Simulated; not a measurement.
# CoN2C2S2Mg, PBE: a self-consistent calculation at fixed positions

Program: an electronic-structure code (development build), plane waves with its own PAW datasets. The cell is a crystal's, with a point defect. It was generated, and needn't be a real material.

## Input

Lengths are in Å, energies in eV and positions fractional. Keys for the starting density, mixing and convergence are left out.

```yaml
crystal:
  lattice:
    - [0.026966, 3.981705, -0.021851]
    - [5.634589, -1.952273, 0.016058]
    - [1.844055, 0.047331, -6.321529]
  atoms:
    - { symbol: Co, position: [0.987262, 0.00047, 0.001316] }
    - { symbol: "N", position: [0.860923, 0.736698, 0.819268] }
    - { symbol: "N", position: [0.106203, 0.261047, 0.168691] }
    - { symbol: C, position: [0.736139, 0.498528, 0.799284] }
    - { symbol: C, position: [0.230471, 0.478096, 0.217257] }
    - { symbol: S, position: [0.613989, 0.243414, 0.725251] }
    - { symbol: S, position: [0.396931, 0.787003, 0.255203] }
    - { symbol: Mg, position: [0.019437, 0.028655, 0.526397] }
kpoints:
  mp_grid: { grid: [5, 4, 3], shift: [0.5, 0.0, 0.5] }
magnetization:
  spin_polarized: false
scf:
  occupations: { method: fermi_dirac }
  lower_state_search: "off"
hamiltonian:
  pseudopotentials: { kind: paw }
  xc: pbe
basis:
  ecutwfc: 420
```

## Result

- Free energy: -10118.8898 eV per cell, -1264.8612 eV per atom (its zero depends on the PAW datasets)
- Energy extrapolated to zero smearing: -10118.7736 eV per cell
- Valence electrons: 57
- k-points at the start of the run: 31
- Spin: not polarised

Electrons near each atom are the smooth valence density's integral over a sphere (radii in Å: Co 1.39, N 1.02, C 1.06, S 1.32, Mg 1.40). The spheres may overlap, only waves up to 11 Å⁻¹ are summed, and the values aren't ionic charges.

| Atom | Electrons |
|---|---|
| Co 1 | 16.28 |
| N 2 | 4.92 |
| N 3 | 4.95 |
| C 4 | 4.16 |
| C 5 | 4.02 |
| S 6 | 5.63 |
| S 7 | 5.31 |
| Mg 8 | 8.80 |

Long-wave Fourier components of the smooth valence density, as its integral over the cell times exp(-iG·r), in electrons:

| h k l | d, Å | Re | Im |
|---|---|---|---|
| 0 0 1 | 6.323 | 12.1 | 1.35 |
| 0 1 0 | 5.423 | 17.7 | -2.12 |
| 0 1 1 | 4.837 | 5.65 | 1.97 |
| 1 0 0 | 3.750 | 21.7 | 0.98 |
| 1 -1 0 | 3.725 | 21.5 | 1.73 |
| 0 1 -1 | 3.644 | 5.09 | 0.88 |
| 1 0 1 | 3.388 | -4.07 | 2.43 |
| 1 -1 -1 | 3.337 | -5.12 | -0.99 |
| 0 0 2 | 3.162 | 6.16 | -3.11 |
| 0 1 2 | 3.139 | 15.8 | -4.38 |
| 1 -1 1 | 3.096 | 20.6 | 2.99 |
| 1 0 -1 | 3.084 | 20.0 | 1.58 |
| 0 2 1 | 2.790 | 7.42 | 3.10 |
| 0 2 0 | 2.712 | 11.8 | -1.14 |

This state isn't known to be the ground state.
